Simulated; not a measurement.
# Cr4Ge2O8, r2SCAN: a self-consistent calculation at fixed positions

Program: an electronic-structure code (development build), plane waves with its own PAW datasets. The cell is a known structure type with other elements put in, at an estimated volume. It was generated, and needn't be a real material.

## Input

Lengths are in Å, energies in eV and positions fractional. Keys for the starting density, mixing and convergence are left out.

```yaml
crystal:
  lattice:
    - [0.0, 5.524966, 0.0]
    - [5.524966, 0.0, 0.0]
    - [2.762483, 2.762483, -4.640359]
  atoms:
    - { symbol: Cr, position: [0.875, 0.625, 0.75] }
    - { symbol: Cr, position: [0.375, 0.625, 0.25] }
    - { symbol: Cr, position: [0.375, 0.625, 0.75] }
    - { symbol: Cr, position: [0.375, 0.125, 0.25] }
    - { symbol: Ge, position: [0.0, 0.0, 0.0] }
    - { symbol: Ge, position: [0.75, 0.25, 0.5] }
    - { symbol: O, position: [0.6, 0.359, 0.282] }
    - { symbol: O, position: [0.109, 0.368, 0.782] }
    - { symbol: O, position: [0.118, 0.359, 0.282] }
    - { symbol: O, position: [0.109, 0.85, 0.782] }
    - { symbol: O, position: [0.15, 0.891, 0.218] }
    - { symbol: O, position: [0.641, 0.4, 0.718] }
    - { symbol: O, position: [0.632, 0.891, 0.218] }
    - { symbol: O, position: [0.641, 0.882, 0.718] }
kpoints:
  mp_grid: { grid: [4, 4, 4], shift: [0.0, 0.0, 0.0] }
magnetization:
  spin_polarized: false
scf:
  occupations: { method: fermi_dirac }
  lower_state_search: "off"
hamiltonian:
  pseudopotentials: { kind: paw }
  xc: r2scan
basis:
  ecutwfc: 500
```

## Result

- Free energy: -26680.2874 eV per cell, -1905.7348 eV per atom (its zero depends on the PAW datasets)
- Energy extrapolated to zero smearing: -26680.0291 eV per cell
- Valence electrons: 132
- k-points at the start of the run: 13
- Spin: not polarised

Electrons near each atom are the smooth valence density's integral over a sphere (radii in Å: Cr 1.40, Ge 1.40, O 0.95). The spheres may overlap, only waves up to 11 Å⁻¹ are summed, and the values aren't ionic charges.

| Atom | Electrons |
|---|---|
| Cr 1 | 14.19 |
| Cr 2 | 14.19 |
| Cr 3 | 14.19 |
| Cr 4 | 14.19 |
| Ge 5 | 15.04 |
| Ge 6 | 15.04 |
| O 7 | 5.88 |
| O 8 | 5.88 |
| O 9 | 5.88 |
| O 10 | 5.88 |
| O 11 | 5.88 |
| O 12 | 5.88 |
| O 13 | 5.88 |
| O 14 | 5.88 |

Long-wave Fourier components of the smooth valence density, as its integral over the cell times exp(-iG·r), in electrons:

| h k l | d, Å | Re | Im |
|---|---|---|---|
| 0 1 0 | 4.747 | -4.26 | 4.26 |
| 0 1 1 | 4.747 | -4.26 | -4.26 |
| 1 0 0 | 4.747 | -4.26 | -4.26 |
| 1 0 1 | 4.747 | -4.26 | 4.26 |
| 1 1 0 | 2.989 | 18.6 | 0.00 |
| 1 1 2 | 2.989 | 18.6 | 0.00 |
| 1 -1 1 | 2.989 | 18.6 | 0.00 |
| 1 -1 -1 | 2.989 | 18.6 | 0.00 |
| 0 2 1 | 2.763 | 18.2 | 0.00 |
| 2 0 1 | 2.763 | 18.2 | 0.00 |
| 0 1 2 | 2.699 | 25.4 | -25.4 |
| 0 1 -1 | 2.699 | 25.4 | 25.4 |
| 1 0 2 | 2.699 | 25.4 | 25.4 |
| 1 0 -1 | 2.699 | 25.4 | -25.4 |

This state isn't known to be the ground state.
